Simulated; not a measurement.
# SrIrF6, a composed functional: a self-consistent calculation at fixed positions

Program: an electronic-structure code (development build), plane waves with its own PAW datasets. The cell is a known structure type with other elements put in, then strained and with its atoms displaced. It was generated, and needn't be a real material.

## Input

Lengths are in Å, energies in eV and positions fractional. Keys for the starting density, mixing and convergence are left out.

```yaml
crystal:
  lattice:
    - [2.894925, 4.979151, 0.105609]
    - [-2.739907, 4.889651, 0.003355]
    - [-2.699821, 1.6565, 4.912211]
  atoms:
    - { symbol: Sr, position: [0.509373, 0.993815, 0.516348] }
    - { symbol: Ir, position: [0.020125, 0.015458, 0.984307] }
    - { symbol: F, position: [0.237243, 0.151247, 0.752857] }
    - { symbol: F, position: [0.624652, 0.495489, 0.750259] }
    - { symbol: F, position: [0.874256, 0.864735, 0.800572] }
    - { symbol: F, position: [0.791635, 0.841303, 0.239902] }
    - { symbol: F, position: [0.34739, 0.528996, 0.256867] }
    - { symbol: F, position: [0.119326, 0.118597, 0.242787] }
kpoints:
  mp_grid: { grid: [4, 5, 4], shift: [0.5, 0.0, 0.5] }
magnetization:
  spin_polarized: false
scf:
  occupations: { method: cold, width: 0.2171 }
  lower_state_search: "off"
hamiltonian:
  pseudopotentials: { kind: paw }
  xc:
    exchange: { pbe: { weight: 1.0, kappa: 0.567, mu: 0.235 } }
    correlation: pbe
basis:
  ecutwfc: 420
```

## Result

- Free energy: -20343.5684 eV per cell, -2542.9461 eV per atom (its zero depends on the PAW datasets)
- Energy extrapolated to zero smearing: -20343.5583 eV per cell
- Valence electrons: 69
- k-points at the start of the run: 40
- Spin: not polarised

Electrons near each atom are the smooth valence density's integral over a sphere (radii in Å: Sr 1.40, Ir 1.40, F 0.96). The spheres may overlap, only waves up to 11 Å⁻¹ are summed, and the values aren't ionic charges.

| Atom | Electrons |
|---|---|
| Sr 1 | 8.29 |
| Ir 2 | 15.64 |
| F 3 | 6.71 |
| F 4 | 6.66 |
| F 5 | 6.66 |
| F 6 | 6.62 |
| F 7 | 6.65 |
| F 8 | 6.65 |

Long-wave Fourier components of the smooth valence density, as its integral over the cell times exp(-iG·r), in electrons:

| h k l | d, Å | Re | Im |
|---|---|---|---|
| 0 0 1 | 4.942 | 8.79 | 1.68 |
| 1 0 0 | 4.762 | 9.20 | -1.91 |
| 1 1 0 | 4.650 | 5.90 | -1.96 |
| 0 1 1 | 4.561 | 11.2 | 1.36 |
| 1 1 1 | 4.147 | 22.8 | -1.94 |
| 0 1 0 | 4.082 | 21.5 | 0.67 |
| 1 0 -1 | 4.041 | 25.3 | 1.59 |
| 1 0 1 | 3.031 | 11.0 | -1.62 |
| 1 1 -1 | 2.933 | 8.52 | -0.03 |
| 0 1 2 | 2.911 | 9.55 | 0.68 |
| 2 1 0 | 2.878 | -1.91 | -2.81 |
| 1 -1 -1 | 2.815 | 2.35 | -2.09 |
| 1 2 1 | 2.802 | -4.18 | -1.68 |
| 1 1 2 | 2.566 | 1.24 | 1.44 |

This state isn't known to be the ground state.
